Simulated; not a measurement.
# Rb2Na3S4, PBEsol: a self-consistent calculation at fixed positions

Program: an electronic-structure code (development build), plane waves with its own PAW datasets. The cell is a slab in vacuum. It was generated, and needn't be a real material.

## Input

Lengths are in Å, energies in eV and positions fractional. Keys for the starting density, mixing and convergence are left out.

```yaml
crystal:
  lattice:
    - [6.624037, 0.0, 0.0]
    - [-1.862073, -11.335644, 0.0]
    - [0.0, 0.0, 19.67987116]
  atoms:
    - { symbol: Rb, position: [0.928317, 0.374164, 0.54628602] }
    - { symbol: Rb, position: [0.548787, 0.042076, 0.52580195] }
    - { symbol: Na, position: [0.254981, 0.737513, 0.53531719] }
    - { symbol: S, position: [0.125707, 0.148998, 0.44946699] }
    - { symbol: S, position: [0.052272, 0.881309, 0.56745964] }
    - { symbol: S, position: [0.999026, 0.728981, 0.43254036] }
    - { symbol: S, position: [0.475827, 0.553151, 0.47967247] }
    - { symbol: Na, position: [0.812163, 0.72182, 0.53581988] }
    - { symbol: Na, position: [0.048391, 0.926462, 0.44796375] }
kpoints:
  mp_grid: { grid: [3, 2, 1], shift: [0.0, 0.0, 0.0] }
magnetization:
  spin_polarized: false
scf:
  occupations: { method: fermi_dirac }
hamiltonian:
  pseudopotentials: { kind: paw }
  xc: pbesol
basis:
  ecutwfc: 420
efield:
  axis: 3
  dipole_correction: true
```

## Result

- Free energy: -14400.5076 eV per cell, -1600.0564 eV per atom (its zero depends on the PAW datasets)
- Energy extrapolated to zero smearing: -14400.2424 eV per cell
- Valence electrons: 69
- k-points at the start of the run: 4
- Spin: not polarised

Electrons near each atom are the smooth valence density's integral over a sphere (radii in Å: Rb 1.40, Na 1.40, S 1.32). The spheres may overlap, only waves up to 11 Å⁻¹ are summed, and the values aren't ionic charges.

| Atom | Electrons |
|---|---|
| Rb 1 | 7.41 |
| Rb 2 | 7.42 |
| Na 3 | 8.45 |
| S 4 | 5.02 |
| S 5 | 5.25 |
| S 6 | 5.13 |
| S 7 | 4.94 |
| Na 8 | 8.61 |
| Na 9 | 8.70 |

Long-wave Fourier components of the smooth valence density, as its integral over the cell times exp(-iG·r), in electrons:

| h k l | d, Å | Re | Im |
|---|---|---|---|
| 0 0 1 | 19.680 | -65.1 | 2.11 |
| 0 1 0 | 11.336 | 9.16 | 20.0 |
| 0 0 2 | 9.840 | 54.4 | -4.16 |
| 0 1 1 | 9.823 | -9.53 | -20.2 |
| 0 1 -1 | 9.823 | -7.19 | -17.3 |
| 0 1 2 | 7.431 | 8.57 | 18.5 |
| 0 1 -2 | 7.431 | 3.87 | 12.7 |
| 0 0 3 | 6.560 | -39.6 | 6.10 |
| 1 0 0 | 6.536 | 19.1 | -4.21 |
| 1 0 1 | 6.203 | -19.6 | 2.19 |
| 1 0 -1 | 6.203 | -14.8 | 5.43 |
| 1 -1 0 | 6.107 | 2.84 | -13.0 |
| 1 -1 1 | 5.833 | -3.71 | 5.94 |
| 1 -1 -1 | 5.833 | -1.08 | 17.6 |

This state isn't known to be the ground state.
